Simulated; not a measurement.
# Eu4I2, PBE: a self-consistent calculation at fixed positions

Program: an electronic-structure code (development build), plane waves with its own PAW datasets. The cell is a known structure type with other elements put in, then strained and with its atoms displaced. It was generated, and needn't be a real material.

## Input

Lengths are in Å, energies in eV and positions fractional. Keys for the starting density, mixing and convergence are left out.

```yaml
crystal:
  lattice:
    - [0.166525, 5.268442, 0.037041]
    - [5.537297, 0.166525, -0.002777]
    - [2.856742, 2.653039, -9.261516]
  atoms:
    - { symbol: Eu, position: [0.538781, 0.05488, 0.958843] }
    - { symbol: Eu, position: [0.013082, 0.504914, 0.009048] }
    - { symbol: Eu, position: [0.384742, 0.269741, 0.350223] }
    - { symbol: Eu, position: [0.678814, 0.713656, 0.653264] }
    - { symbol: I, position: [0.111532, 0.15053, 0.745595] }
    - { symbol: I, position: [0.849216, 0.88142, 0.284238] }
kpoints:
  mp_grid: { grid: [4, 4, 2], shift: [0.5, 0.5, 0.5] }
magnetization:
  spin_polarized: false
scf:
  occupations: { method: fermi_dirac }
  lower_state_search: "off"
hamiltonian:
  pseudopotentials: { kind: paw }
  xc: pbe
basis:
  ecutwfc: 420
```

## Result

- Free energy: -50066.2045 eV per cell, -8344.3674 eV per atom (its zero depends on the PAW datasets)
- Energy extrapolated to zero smearing: -50064.3306 eV per cell
- Valence electrons: 102
- k-points at the start of the run: 16
- Spin: not polarised

Electrons near each atom are the smooth valence density's integral over a sphere (radii in Å: Eu 1.40, I 1.40). The spheres may overlap, only waves up to 11 Å⁻¹ are summed, and the values aren't ionic charges.

| Atom | Electrons |
|---|---|
| Eu 1 | 14.73 |
| Eu 2 | 14.70 |
| Eu 3 | 14.68 |
| Eu 4 | 14.67 |
| I 5 | 15.06 |
| I 6 | 15.05 |

Long-wave Fourier components of the smooth valence density, as its integral over the cell times exp(-iG·r), in electrons:

| h k l | d, Å | Re | Im |
|---|---|---|---|
| 0 0 1 | 9.278 | 8.92 | 3.71 |
| 0 1 1 | 5.301 | -0.95 | -4.39 |
| 0 1 0 | 5.297 | 12.9 | -6.32 |
| 1 0 0 | 5.080 | 3.02 | 7.74 |
| 1 0 1 | 5.043 | 9.74 | 0.12 |
| 0 0 2 | 4.639 | -9.80 | 9.97 |
| 0 1 2 | 4.126 | 3.72 | 10.5 |
| 0 1 -1 | 4.119 | -1.29 | -5.65 |
| 1 0 -1 | 4.035 | 4.99 | -3.36 |
| 1 0 2 | 3.980 | 1.34 | -9.14 |
| 1 1 1 | 3.934 | 24.9 | 0.39 |
| 1 -1 0 | 3.699 | 20.2 | -0.33 |
| 1 1 0 | 3.634 | -37.6 | 9.68 |
| 1 1 2 | 3.610 | -35.4 | 5.52 |

This state isn't known to be the ground state.
